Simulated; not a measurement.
# NaSr7O8, PBE: a self-consistent calculation at fixed positions

Program: an electronic-structure code (development build), plane waves with its own PAW datasets. The cell is a crystal's, with a point defect. It was generated, and needn't be a real material.

## Input

Lengths are in Å, energies in eV and positions fractional. Keys for the starting density, mixing and convergence are left out.

```yaml
crystal:
  lattice:
    - [0.0, 5.11592784, 5.11592784]
    - [5.11592784, 0.0, 5.11592784]
    - [5.11592784, 5.11592784, 0.0]
  atoms:
    - { symbol: Na, position: [0.0, 0.0, 0.0] }
    - { symbol: Sr, position: [0.0, 0.0, 0.5] }
    - { symbol: Sr, position: [0.0, 0.5, 0.0] }
    - { symbol: Sr, position: [0.0, 0.5, 0.5] }
    - { symbol: Sr, position: [0.5, 0.0, 0.0] }
    - { symbol: Sr, position: [0.5, 0.0, 0.5] }
    - { symbol: Sr, position: [0.5, 0.5, 0.0] }
    - { symbol: Sr, position: [0.5, 0.5, 0.5] }
    - { symbol: O, position: [0.25, 0.25, 0.25] }
    - { symbol: O, position: [0.251935574, 0.251935574, 0.748064426], spin: 0.1667 }
    - { symbol: O, position: [0.251935574, 0.748064426, 0.251935574], spin: 0.1667 }
    - { symbol: O, position: [0.251935574, 0.748064426, 0.748064426], spin: 0.1667 }
    - { symbol: O, position: [0.748064426, 0.251935574, 0.251935574], spin: 0.1667 }
    - { symbol: O, position: [0.748064426, 0.251935574, 0.748064426], spin: 0.1667 }
    - { symbol: O, position: [0.748064426, 0.748064426, 0.251935574], spin: 0.1667 }
    - { symbol: O, position: [0.75, 0.75, 0.75] }
kpoints:
  mp_grid: { grid: [3, 3, 3], shift: [0.0, 0.0, 0.0] }
magnetization:
  spin_polarized: true
scf:
  occupations: { method: gaussian, width: 0.0221 }
hamiltonian:
  pseudopotentials: { kind: paw }
  xc: pbe
basis:
  ecutwfc: 420
```

## Result

- Free energy: -30855.1780 eV per cell, -1928.4486 eV per atom (its zero depends on the PAW datasets)
- Energy extrapolated to zero smearing: -30855.1748 eV per cell
- Valence electrons: 127
- k-points at the start of the run: 4
- Spin: collinear
- Total spin moment of the cell: about 1.0 μB

Electrons near each atom are the smooth valence density's integral over a sphere (radii in Å: Na 1.40, Sr 1.40, O 0.95). The spheres may overlap, only waves up to 11 Å⁻¹ are summed, and the values aren't ionic charges. The spin moments are the program's own, from other spheres that don't overlap.

| Atom | Electrons | Spin moment, μB |
|---|---|---|
| Na 1 | 8.31 | 0.00 |
| Sr 2 | 8.16 | 0.00 |
| Sr 3 | 8.16 | 0.00 |
| Sr 4 | 8.16 | 0.00 |
| Sr 5 | 8.16 | 0.00 |
| Sr 6 | 8.16 | 0.00 |
| Sr 7 | 8.16 | 0.00 |
| Sr 8 | 8.19 | 0.00 |
| O 9 | 5.64 | 0.03 |
| O 10 | 5.59 | 0.16 |
| O 11 | 5.59 | 0.16 |
| O 12 | 5.59 | 0.16 |
| O 13 | 5.59 | 0.16 |
| O 14 | 5.59 | 0.16 |
| O 15 | 5.59 | 0.16 |
| O 16 | 5.64 | 0.03 |

Long-wave Fourier components of the smooth valence density, as its integral over the cell times exp(-iG·r), in electrons:

| h k l | d, Å | Re | Im |
|---|---|---|---|
| 0 0 1 | 5.907 | -0.15 | 0.00 |
| 0 1 0 | 5.907 | -0.15 | 0.00 |
| 1 0 0 | 5.907 | -0.15 | 0.00 |
| 1 1 1 | 5.907 | -0.15 | 0.00 |
| 0 1 1 | 5.116 | 0.57 | 0.00 |
| 1 0 1 | 5.116 | 0.57 | 0.00 |
| 1 1 0 | 5.116 | 0.57 | 0.00 |
| 0 1 -1 | 3.618 | 1.52 | 0.00 |
| 1 0 -1 | 3.618 | 1.52 | 0.00 |
| 1 1 2 | 3.618 | 1.52 | 0.00 |
| 1 2 1 | 3.618 | 1.52 | 0.00 |
| 1 -1 0 | 3.618 | 1.52 | 0.00 |
| 2 1 1 | 3.618 | 1.52 | 0.00 |
| 0 1 2 | 3.085 | 2.02 | 0.00 |

This state isn't known to be the ground state.
